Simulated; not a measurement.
# PrSiGeOs2, r2SCAN: a self-consistent calculation at fixed positions

Program: an electronic-structure code (development build), plane waves with its own PAW datasets. The cell is a crystal's, with a point defect. It was generated, and needn't be a real material.

## Input

Lengths are in Å, energies in eV and positions fractional. Keys for the starting density, mixing and convergence are left out.

```yaml
crystal:
  lattice:
    - [-0.043755, 4.268675, -0.026037]
    - [4.131944, -0.043755, -0.159728]
    - [2.233818, 2.143387, -4.885235]
  atoms:
    - { symbol: Pr, position: [0.009613, 0.015211, 0.969552], spin: 2.0 }
    - { symbol: Si, position: [0.376335, 0.389181, 0.244513] }
    - { symbol: Ge, position: [0.646364, 0.627745, 0.727772] }
    - { symbol: Os, position: [0.739982, 0.219736, 0.545175], spin: 2.0 }
    - { symbol: Os, position: [0.254565, 0.744331, 0.500655], spin: 2.0 }
kpoints:
  mp_grid: { grid: [5, 5, 4], shift: [0.5, 0.5, 0.5] }
magnetization:
  spin_polarized: true
scf:
  occupations: { method: fermi_dirac }
hamiltonian:
  pseudopotentials: { kind: paw }
  xc: r2scan
basis:
  ecutwfc: 500
```

## Result

- Free energy: -34687.4610 eV per cell, -6937.4922 eV per atom (its zero depends on the PAW datasets)
- Energy extrapolated to zero smearing: -34687.4063 eV per cell
- Valence electrons: 63
- k-points at the start of the run: 50
- Spin: collinear
- Total spin moment of the cell: about 2.1 μB

Electrons near each atom are the smooth valence density's integral over a sphere (radii in Å: Pr 1.40, Si 1.40, Ge 1.40, Os 1.40). The spheres may overlap, only waves up to 11 Å⁻¹ are summed, and the values aren't ionic charges. The spin moments are the program's own, from other spheres that don't overlap.

| Atom | Electrons | Spin moment, μB |
|---|---|---|
| Pr 1 | 10.56 | 2.01 |
| Si 2 | 3.86 | 0.01 |
| Ge 3 | 14.24 | 0.00 |
| Os 4 | 15.31 | -0.06 |
| Os 5 | 15.22 | -0.07 |

Long-wave Fourier components of the smooth valence density, as its integral over the cell times exp(-iG·r), in electrons:

| h k l | d, Å | Re | Im |
|---|---|---|---|
| 0 0 1 | 4.781 | -17.7 | 14.7 |
| 1 0 1 | 3.917 | -3.71 | -5.23 |
| 0 1 1 | 3.898 | 1.04 | -6.56 |
| 1 0 0 | 3.877 | -1.48 | 6.95 |
| 0 1 0 | 3.682 | 0.13 | 6.10 |
| 1 -1 0 | 2.997 | -1.93 | 0.93 |
| 1 1 1 | 2.933 | -1.89 | 0.27 |
| 0 1 2 | 2.623 | 9.48 | -2.20 |
| 1 -1 -1 | 2.595 | 17.4 | -7.90 |
| 1 1 2 | 2.576 | 18.0 | 6.74 |
| 1 0 2 | 2.571 | 15.0 | -4.41 |
| 1 0 -1 | 2.537 | 14.9 | 3.26 |
| 1 -1 1 | 2.487 | 17.7 | 5.59 |
| 0 1 -1 | 2.431 | 7.94 | 2.76 |

This state isn't known to be the ground state. An open f shell has many self-consistent states, and a run often ends in a higher one.
